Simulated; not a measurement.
# Ag2Sn2Dy2, PBEsol: a self-consistent calculation at fixed positions

Program: an electronic-structure code (development build), plane waves with its own PAW datasets. The cell is a slab in vacuum. It was generated, and needn't be a real material.

## Input

Lengths are in Å, energies in eV and positions fractional. Keys for the starting density, mixing and convergence are left out.

```yaml
crystal:
  lattice:
    - [4.68675, 0.0, 0.0]
    - [-0.295815, 7.444604, 0.0]
    - [0.0, 0.0, 19.73564691]
  atoms:
    - { symbol: Ag, position: [0.240769, 0.314434, 0.43553563] }
    - { symbol: Ag, position: [0.245419, 0.792127, 0.56930725] }
    - { symbol: Sn, position: [0.208746, 0.703506, 0.43069275] }
    - { symbol: Sn, position: [0.295657, 0.186052, 0.55903025] }
    - { symbol: Dy, position: [0.769793, 0.970151, 0.49017527] }
    - { symbol: Dy, position: [0.706549, 0.468094, 0.49607565] }
kpoints:
  mp_grid: { grid: [4, 3, 1], shift: [0.5, 0.5, 0.0] }
magnetization:
  spin_polarized: false
scf:
  occupations: { method: fermi_dirac, width: 0.0108 }
hamiltonian:
  pseudopotentials: { kind: paw }
  xc: pbesol
efield:
  axis: 3
  dipole_correction: true
  amplitude: 0.262
basis:
  ecutwfc: 420
```

## Result

- Free energy: -47927.0402 eV per cell, -7987.8400 eV per atom (its zero depends on the PAW datasets)
- Energy extrapolated to zero smearing: -47926.9988 eV per cell
- Valence electrons: 106
- k-points at the start of the run: 6
- Spin: not polarised

Electrons near each atom are the smooth valence density's integral over a sphere (radii in Å: Ag 1.40, Sn 1.40, Dy 1.40). The spheres may overlap, only waves up to 11 Å⁻¹ are summed, and the values aren't ionic charges.

| Atom | Electrons |
|---|---|
| Ag 1 | 18.13 |
| Ag 2 | 17.99 |
| Sn 3 | 12.25 |
| Sn 4 | 12.30 |
| Dy 5 | 17.86 |
| Dy 6 | 17.91 |

Long-wave Fourier components of the smooth valence density, as the integral over the cell of the density times exp(-iG·r), in electrons:

| h k l | d, Å | Re | Im |
|---|---|---|---|
| 0 0 1 | 19.736 | -99.0 | -2.07 |
| 0 0 2 | 9.868 | 80.1 | 3.79 |
| 0 1 0 | 7.445 | -0.99 | 1.03 |
| 0 1 1 | 6.965 | -3.16 | 6.91 |
| 0 1 -1 | 6.965 | 4.92 | -7.74 |
| 0 0 3 | 6.579 | -54.4 | -4.98 |
| 0 1 2 | 5.943 | 6.66 | -14.0 |
| 0 1 -2 | 5.943 | -7.81 | 11.7 |
| 0 0 4 | 4.934 | 27.9 | 5.71 |
| 0 1 3 | 4.930 | -8.72 | 18.5 |
| 0 1 -3 | 4.930 | 9.11 | -12.3 |
| 1 0 0 | 4.683 | -1.27 | -21.5 |
| 1 0 1 | 4.556 | 2.53 | 14.5 |
| 1 0 -1 | 4.556 | 0.30 | 19.3 |

This state isn't known to be the ground state. Spin polarisation was switched off, and a magnetic state may lie much lower.
